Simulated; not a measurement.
# Lu2Cu2P2O2, PBEsol: a self-consistent calculation at fixed positions

Program: an electronic-structure code (development build), plane waves with its own PAW datasets. The cell is a known structure type with other elements put in, then strained and with its atoms displaced. It was generated, and needn't be a real material.

## Input

Lengths are in Å, energies in eV and positions fractional. Keys for the starting density, mixing and convergence are left out.

```yaml
crystal:
  lattice:
    - [3.774224, -0.001444, -0.007118]
    - [-0.001444, 3.788656, -0.010087]
    - [-0.015448, -0.021891, 8.248719]
  atoms:
    - { symbol: Lu, position: [0.249601, 0.27013, 0.672921] }
    - { symbol: Lu, position: [0.745321, 0.66366, 0.305756] }
    - { symbol: Cu, position: [0.690158, 0.175486, 0.026664] }
    - { symbol: Cu, position: [0.329418, 0.711055, 0.017793] }
    - { symbol: P, position: [0.330851, 0.223254, 0.170832] }
    - { symbol: P, position: [0.782475, 0.719049, 0.790862] }
    - { symbol: O, position: [0.743684, 0.249065, 0.505493] }
    - { symbol: O, position: [0.260415, 0.775248, 0.483564] }
kpoints:
  mp_grid: { grid: [5, 5, 3], shift: [0.0, 0.5, 0.0] }
magnetization:
  spin_polarized: false
scf:
  occupations: { method: fermi_dirac }
  lower_state_search: "off"
hamiltonian:
  pseudopotentials: { kind: paw }
  xc: pbesol
basis:
  ecutwfc: 420
```

## Result

- Free energy: -45005.7064 eV per cell, -5625.7133 eV per atom (its zero depends on the PAW datasets)
- Energy extrapolated to zero smearing: -45005.6237 eV per cell
- Valence electrons: 110
- k-points at the start of the run: 38
- Spin: not polarised

Electrons near each atom are the smooth valence density's integral over a sphere (radii in Å: Lu 1.40, Cu 1.40, P 1.39, O 0.95). The spheres may overlap, only waves up to 11 Å⁻¹ are summed, and the values aren't ionic charges.

| Atom | Electrons |
|---|---|
| Lu 1 | 22.91 |
| Lu 2 | 22.93 |
| Cu 3 | 19.36 |
| Cu 4 | 19.01 |
| P 5 | 5.77 |
| P 6 | 4.45 |
| O 7 | 5.54 |
| O 8 | 5.51 |

Long-wave Fourier components of the smooth valence density, as its integral over the cell times exp(-iG·r), in electrons:

| h k l | d, Å | Re | Im |
|---|---|---|---|
| 0 0 1 | 8.249 | 8.65 | -6.35 |
| 0 0 2 | 4.124 | 10.9 | -12.9 |
| 0 1 0 | 3.789 | -8.39 | -1.47 |
| 1 0 0 | 3.774 | -15.3 | 1.08 |
| 0 1 -1 | 3.450 | -20.1 | -1.31 |
| 1 0 -1 | 3.437 | -42.6 | -1.33 |
| 0 1 1 | 3.436 | 33.6 | 9.29 |
| 1 0 1 | 3.427 | 17.2 | 6.39 |
| 0 1 -2 | 2.797 | 38.0 | 4.68 |
| 1 0 -2 | 2.790 | 11.7 | -7.08 |
| 0 1 2 | 2.783 | -15.5 | -5.93 |
| 1 0 2 | 2.779 | -34.5 | 0.23 |
| 0 0 3 | 2.749 | 44.9 | -7.04 |
| 1 -1 0 | 2.675 | 0.03 | 2.84 |

This state isn't known to be the ground state.
